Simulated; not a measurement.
# O6Ba2YRu, revPBE: a self-consistent calculation at fixed positions

Program: an electronic-structure code (development build), plane waves with its own PAW datasets. The cell is strained, with displaced atoms. It was generated, and needn't be a real material.

## Input

Lengths are in Å, energies in eV and positions fractional. Keys for the starting density, mixing and convergence are left out.

```yaml
crystal:
  lattice:
    - [-0.016771, 4.138785, 4.168317]
    - [4.108858, -0.004136, 4.155682]
    - [4.089199, 4.10649, 0.015523]
  atoms:
    - { symbol: O, position: [0.738978, 0.269192, 0.277763] }
    - { symbol: O, position: [0.261722, 0.724765, 0.259922] }
    - { symbol: O, position: [0.236808, 0.736232, 0.737711] }
    - { symbol: O, position: [0.752302, 0.24738, 0.752892] }
    - { symbol: O, position: [0.255542, 0.293041, 0.737956] }
    - { symbol: O, position: [0.737714, 0.735459, 0.248847] }
    - { symbol: Ba, position: [0.223037, 0.240053, 0.254035] }
    - { symbol: Ba, position: [0.75959, 0.754731, 0.733499] }
    - { symbol: "Y", position: [0.992897, 0.994732, 0.990124] }
    - { symbol: Ru, position: [0.510522, 0.501368, 0.476605] }
  symmetry: { detect: false, time_reversal: true }
kpoints:
  mp_grid: { grid: [4, 4, 4], shift: [0.5, 0.5, 0.5] }
magnetization:
  spin_polarized: true
scf:
  occupations: { method: cold, width: 0.2566 }
  lower_state_search: "off"
hamiltonian:
  pseudopotentials: { kind: paw }
  xc: revpbe
total_charge: -1
basis:
  ecutwfc: 420
```

## Result

- Free energy: -25058.1009 eV per cell, -2505.8101 eV per atom (its zero depends on the PAW datasets)
- Energy extrapolated to zero smearing: -25058.0952 eV per cell
- Valence electrons: 84
- k-points at the start of the run: 32
- Spin: collinear
- Total spin moment of the cell: about -2.0 μB

Electrons near each atom are the smooth valence density's integral over a sphere (radii in Å: O 0.95, Ba 1.40, Y 1.40, Ru 1.40). The spheres may overlap, only waves up to 11 Å⁻¹ are summed, and the values aren't ionic charges. The spin moments are the program's own, from other spheres that don't overlap.

| Atom | Electrons | Spin moment, μB |
|---|---|---|
| O 1 | 5.84 | -0.14 |
| O 2 | 5.75 | -0.06 |
| O 3 | 5.75 | -0.05 |
| O 4 | 5.76 | -0.03 |
| O 5 | 5.73 | -0.08 |
| O 6 | 5.78 | -0.09 |
| Ba 7 | 7.46 | -0.01 |
| Ba 8 | 7.45 | -0.01 |
| Y 9 | 9.60 | 0.00 |
| Ru 10 | 16.31 | -0.92 |

Long-wave Fourier components of the smooth valence density, as its integral over the cell times exp(-iG·r), in electrons:

| h k l | d, Å | Re | Im |
|---|---|---|---|
| 1 0 0 | 4.791 | -4.20 | 1.21 |
| 0 1 0 | 4.772 | -8.11 | 0.53 |
| 1 1 1 | 4.765 | -10.6 | 0.15 |
| 0 0 1 | 4.741 | -7.46 | -1.24 |
| 1 1 0 | 4.154 | 19.0 | 0.69 |
| 1 0 1 | 4.125 | 18.5 | 2.53 |
| 0 1 1 | 4.107 | 18.7 | 2.38 |
| 2 1 1 | 2.937 | 11.8 | 3.25 |
| 1 -1 0 | 2.923 | 12.1 | 1.09 |
| 1 2 1 | 2.922 | 12.9 | 4.13 |
| 1 0 -1 | 2.920 | 11.9 | -2.92 |
| 0 1 -1 | 2.917 | 12.2 | -1.45 |
| 1 1 2 | 2.898 | 11.9 | 4.77 |
| 2 1 0 | 2.507 | -1.59 | 1.52 |

This state isn't known to be the ground state.
